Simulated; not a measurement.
# Al2TiCu4, PBEsol: a self-consistent calculation at fixed positions

Program: an electronic-structure code (development build), plane waves with its own PAW datasets. The cell is a crystal's, with a point defect. It was generated, and needn't be a real material.

## Input

Lengths are in Å, energies in eV and positions fractional. Keys for the starting density, mixing and convergence are left out.

```yaml
crystal:
  lattice:
    - [-3.09386, -0.007372, 3.1004]
    - [3.095686, -0.001449, 3.102227]
    - [0.005923, 6.200246, -0.00882]
  atoms:
    - { symbol: Al, position: [0.010942, 0.984636, 0.011583] }
    - { symbol: Al, position: [0.538038, 0.421465, 0.520989] }
    - { symbol: Ti, position: [0.987737, 0.989954, 0.488234] }
    - { symbol: Cu, position: [0.955996, 0.487757, 0.290036] }
    - { symbol: Cu, position: [0.486475, 0.029746, 0.74948] }
    - { symbol: Cu, position: [0.954071, 0.473251, 0.739201] }
    - { symbol: Cu, position: [0.477462, 0.977441, 0.242921] }
kpoints:
  mp_grid: { grid: [4, 4, 3], shift: [0.5, 0.0, 0.5] }
magnetization:
  spin_polarized: false
scf:
  occupations: { method: fermi_dirac }
  lower_state_search: "off"
hamiltonian:
  pseudopotentials: { kind: paw }
  xc: pbesol
basis:
  ecutwfc: 420
```

## Result

- Free energy: -29876.8398 eV per cell, -4268.1200 eV per atom (its zero depends on the PAW datasets)
- Energy extrapolated to zero smearing: -29876.7695 eV per cell
- Valence electrons: 94
- k-points at the start of the run: 24
- Spin: not polarised

Electrons near each atom are the smooth valence density's integral over a sphere (radii in Å: Al 1.40, Ti 1.40, Cu 1.40). The spheres may overlap, only waves up to 11 Å⁻¹ are summed, and the values aren't ionic charges.

| Atom | Electrons |
|---|---|
| Al 1 | 1.93 |
| Al 2 | 2.34 |
| Ti 3 | 10.87 |
| Cu 4 | 18.60 |
| Cu 5 | 18.56 |
| Cu 6 | 18.54 |
| Cu 7 | 18.52 |

Long-wave Fourier components of the smooth valence density, as its integral over the cell times exp(-iG·r), in electrons:

| h k l | d, Å | Re | Im |
|---|---|---|---|
| 0 0 1 | 6.200 | -15.3 | -0.13 |
| 0 1 0 | 4.383 | 9.18 | -4.81 |
| 1 0 0 | 4.380 | 8.07 | 6.48 |
| 1 0 -1 | 3.583 | -10.7 | -1.91 |
| 0 1 -1 | 3.580 | -7.70 | 1.82 |
| 0 1 1 | 3.578 | 5.66 | -0.55 |
| 1 0 1 | 3.572 | -13.1 | -2.96 |
| 1 1 0 | 3.101 | -47.4 | -13.1 |
| 0 0 2 | 3.100 | -48.6 | 4.53 |
| 1 -1 0 | 3.095 | -49.6 | -9.12 |
| 1 1 -1 | 2.777 | 0.83 | 1.26 |
| 1 -1 -1 | 2.771 | -5.50 | 1.52 |
| 1 1 1 | 2.771 | -6.78 | -0.35 |
| 1 -1 1 | 2.767 | 0.09 | 0.33 |

This state isn't known to be the ground state.
